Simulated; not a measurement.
# Y2S3SeRb2, HSE06: a self-consistent calculation at fixed positions

Program: an electronic-structure code (development build), plane waves with its own PAW datasets. The cell is a crystal's, with a point defect. It was generated, and needn't be a real material.

## Input

Lengths are in Å, energies in eV and positions fractional. Keys for the starting density, mixing and convergence are left out.

```yaml
crystal:
  lattice:
    - [6.294024, 3.593262, 0.146787]
    - [-2.027741, 3.471556, 0.000356]
    - [2.236656, 1.278578, 7.885039]
  atoms:
    - { symbol: "Y", position: [0.00135, 0.515685, 0.494496] }
    - { symbol: "Y", position: [0.496671, 0.026914, 0.495086] }
    - { symbol: S, position: [0.262625, 0.497632, 0.683885] }
    - { symbol: S, position: [0.773967, 0.003187, 0.692448] }
    - { symbol: Se, position: [0.227779, 0.005597, 0.304753] }
    - { symbol: S, position: [0.735304, 0.477948, 0.305877] }
    - { symbol: Rb, position: [0.99489, 0.990799, 0.991707] }
    - { symbol: Rb, position: [0.494492, 0.490914, 0.999841] }
kpoints:
  mp_grid: { grid: [2, 3, 1], shift: [0, 0, 0] }
magnetization:
  spin_polarized: false
scf:
  occupations: { method: fermi_dirac }
hamiltonian:
  pseudopotentials: { kind: paw }
  xc: hse06
basis:
  ecutwfc: 420
```

## Result

The hybrid ran on the mesh above. Its free energy and density were then corrected to a 3×5×3 mesh, by adding the change that a PBE run showed between the two meshes.

- Free energy: -22435.7874 eV per cell, -2804.4734 eV per atom (its zero depends on the PAW datasets)
- Valence electrons: 74
- k-points at the start of the run: 4
- Spin: not polarised

Electrons near each atom are the smooth valence density's integral over a sphere (radii in Å: Y 1.40, S 1.32, Se 1.40, Rb 1.40). The spheres may overlap, only waves up to 11 Å⁻¹ are summed, and the values aren't ionic charges.

| Atom | Electrons |
|---|---|
| Y 1 | 8.78 |
| Y 2 | 8.73 |
| S 3 | 5.40 |
| S 4 | 5.37 |
| Se 5 | 15.23 |
| S 6 | 5.39 |
| Rb 7 | 7.48 |
| Rb 8 | 7.48 |

Long-wave Fourier components of the smooth valence density, as its integral over the cell times exp(-iG·r), in electrons:

| h k l | d, Å | Re | Im |
|---|---|---|---|
| 0 0 1 | 7.831 | -14.6 | -9.44 |
| 1 0 0 | 6.843 | 1.98 | -9.74 |
| 1 0 1 | 6.280 | -9.58 | 2.86 |
| 1 0 -1 | 4.474 | 7.92 | 4.23 |
| 0 1 0 | 4.020 | 8.85 | -1.63 |
| 1 0 2 | 4.017 | 3.84 | 7.66 |
| 0 0 2 | 3.916 | 5.83 | 6.61 |
| 2 0 1 | 3.601 | 0.30 | 9.12 |
| 0 1 1 | 3.577 | -3.45 | -7.03 |
| 0 1 -1 | 3.576 | -1.88 | 8.65 |
| 1 -1 0 | 3.481 | 0.75 | -10.4 |
| 1 1 0 | 3.452 | 0.82 | -6.07 |
| 2 0 0 | 3.422 | 0.45 | -1.58 |
| 1 -1 1 | 3.399 | 0.25 | 3.57 |

This state isn't known to be the ground state.
